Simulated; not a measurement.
# O2Cs2Cu2, LC-ωPBE: a self-consistent calculation at fixed positions

Program: an electronic-structure code (development build), plane waves with its own PAW datasets. The cell matches entry 1536681 of the Crystallography Open Database, at 0.967 times its volume per atom.

## Input

Lengths are in Å, energies in eV and positions fractional. Keys for the starting density, mixing and convergence are left out.

```yaml
crystal:
  lattice:
    - [-5.02887982, 0.0, 0.0]
    - [0.0, -5.0615092, 2.91637457]
    - [0.0, 5.0615092, 2.91637457]
  atoms:
    - { symbol: O, position: [0.75, 0.1337, 0.8679] }
    - { symbol: O, position: [0.25, 0.8679, 0.1337] }
    - { symbol: Cs, position: [0.75, 0.6725, 0.3275] }
    - { symbol: Cs, position: [0.25, 0.3275, 0.6725] }
    - { symbol: Cu, position: [0.0, 0.0062, 0.0062], spin: 1.0 }
    - { symbol: Cu, position: [0.5, 0.0062, 0.0062], spin: 1.0 }
kpoints:
  mp_grid: { grid: [2, 2, 2], shift: [0, 0, 0] }
magnetization:
  spin_polarized: true
scf:
  occupations: { method: fermi_dirac }
hamiltonian:
  pseudopotentials: { kind: paw }
  xc: lc_wpbe
basis:
  ecutwfc: 420
```

## Result

The hybrid ran on the mesh above. Its free energy and density were then corrected to a 4×4×4 mesh, by adding the change that a PBE run showed between the two meshes.

- Free energy: -25726.5370 eV per cell, -4287.7562 eV per atom (its zero depends on the PAW datasets)
- Valence electrons: 68
- k-points at the start of the run: 6
- Spin: collinear, with every site's spin moment under 0.01 μB

Electrons near each atom are the smooth valence density's integral over a sphere (radii in Å: O 0.95, Cs 1.40, Cu 1.40). The spheres may overlap, only waves up to 11 Å⁻¹ are summed, and the values aren't ionic charges.

| Atom | Electrons |
|---|---|
| O 1 | 5.69 |
| O 2 | 5.69 |
| Cs 3 | 6.70 |
| Cs 4 | 6.70 |
| Cu 5 | 19.16 |
| Cu 6 | 19.16 |

Long-wave Fourier components of the smooth valence density, as the integral over the cell of the density times exp(-iG·r), in electrons:

| h k l | d, Å | Re | Im |
|---|---|---|---|
| 0 1 -1 | 5.061 | 26.4 | 0.00 |
| 0 0 1 | 5.054 | 36.3 | -1.38 |
| 0 1 0 | 5.054 | 36.3 | -1.38 |
| 1 1 -1 | 3.567 | 16.8 | 0.00 |
| 1 -1 1 | 3.567 | -16.8 | 0.00 |
| 1 0 1 | 3.565 | -0.32 | 0.03 |
| 1 0 -1 | 3.565 | 0.32 | 0.03 |
| 1 1 0 | 3.565 | 0.32 | -0.03 |
| 1 -1 0 | 3.565 | -0.32 | -0.03 |
| 0 1 -2 | 2.921 | 27.1 | 1.09 |
| 0 2 -1 | 2.921 | 27.1 | -1.09 |
| 0 1 1 | 2.916 | 43.1 | -2.33 |
| 0 2 -2 | 2.531 | 17.5 | 0.00 |
| 0 0 2 | 2.527 | 23.5 | -2.07 |

This state isn't known to be the ground state.
